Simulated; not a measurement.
# Ge2Hf2O8, r2SCAN: a self-consistent calculation at fixed positions

Program: an electronic-structure code (development build), plane waves with its own PAW datasets. The cell is disordered. It was generated, and needn't be a real material.

## Input

Lengths are in Å, energies in eV and positions fractional. Keys for the starting density, mixing and convergence are left out.

```yaml
crystal:
  lattice:
    - [4.966816, 0.509717, -0.531048]
    - [0.948751, 5.970299, 0.015027]
    - [0.767047, 0.161542, 4.632806]
  atoms:
    - { symbol: Ge, position: [0.369295, 0.351026, 0.085914] }
    - { symbol: Ge, position: [0.300106, 0.646484, 0.549435] }
    - { symbol: Hf, position: [0.638209, 0.978919, 0.45913] }
    - { symbol: Hf, position: [0.092656, 0.030789, 0.895748] }
    - { symbol: O, position: [0.664786, 0.313135, 0.736643] }
    - { symbol: O, position: [0.639231, 0.646144, 0.802005] }
    - { symbol: O, position: [0.840202, 0.732613, 0.050146] }
    - { symbol: O, position: [0.798469, 0.41318, 0.029075] }
    - { symbol: O, position: [0.059014, 0.445599, 0.77435] }
    - { symbol: O, position: [0.652917, 0.409782, 0.376416] }
    - { symbol: O, position: [0.420077, 0.688206, 0.112508] }
    - { symbol: O, position: [0.985736, 0.507483, 0.297673] }
kpoints:
  mp_grid: { grid: [4, 3, 4], shift: [0.5, 0.5, 0.0] }
magnetization:
  spin_polarized: false
scf:
  occupations: { method: fermi_dirac }
  lower_state_search: "off"
hamiltonian:
  pseudopotentials: { kind: paw }
  xc: r2scan
basis:
  ecutwfc: 500
```

## Result

- Free energy: -44592.0047 eV per cell, -3716.0004 eV per atom (its zero depends on the PAW datasets)
- Energy extrapolated to zero smearing: -44591.9049 eV per cell
- Valence electrons: 128
- k-points at the start of the run: 24
- Spin: not polarised

Electrons near each atom are the smooth valence density's integral over a sphere (radii in Å: Ge 1.40, Hf 1.40, O 0.95). The spheres may overlap, only waves up to 11 Å⁻¹ are summed, and the values aren't ionic charges.

| Atom | Electrons |
|---|---|
| Ge 1 | 13.15 |
| Ge 2 | 13.03 |
| Hf 3 | 23.63 |
| Hf 4 | 23.67 |
| O 5 | 5.60 |
| O 6 | 5.55 |
| O 7 | 5.47 |
| O 8 | 5.54 |
| O 9 | 5.58 |
| O 10 | 5.59 |
| O 11 | 5.63 |
| O 12 | 5.48 |

Long-wave Fourier components of the smooth valence density, as the integral over the cell of the density times exp(-iG·r), in electrons:

| h k l | d, Å | Re | Im |
|---|---|---|---|
| 0 1 0 | 5.838 | 2.05 | 1.06 |
| 1 0 0 | 4.849 | -6.56 | 3.14 |
| 0 0 1 | 4.684 | 5.95 | 5.98 |
| 1 1 0 | 4.302 | 6.96 | 1.94 |
| 0 1 1 | 3.743 | -5.16 | -3.69 |
| 0 1 -1 | 3.571 | -6.39 | -20.2 |
| 1 0 1 | 3.450 | 29.1 | -1.54 |
| 1 -1 0 | 3.339 | 4.91 | 8.58 |
| 1 1 1 | 3.297 | 24.6 | -6.88 |
| 1 0 -1 | 3.294 | 14.8 | -27.9 |
| 1 1 -1 | 3.054 | -5.27 | -34.0 |
| 0 2 0 | 2.919 | 26.6 | 2.93 |
| 1 2 0 | 2.837 | 0.08 | -1.69 |
| 1 -1 1 | 2.725 | 37.7 | -17.0 |

This state isn't known to be the ground state.
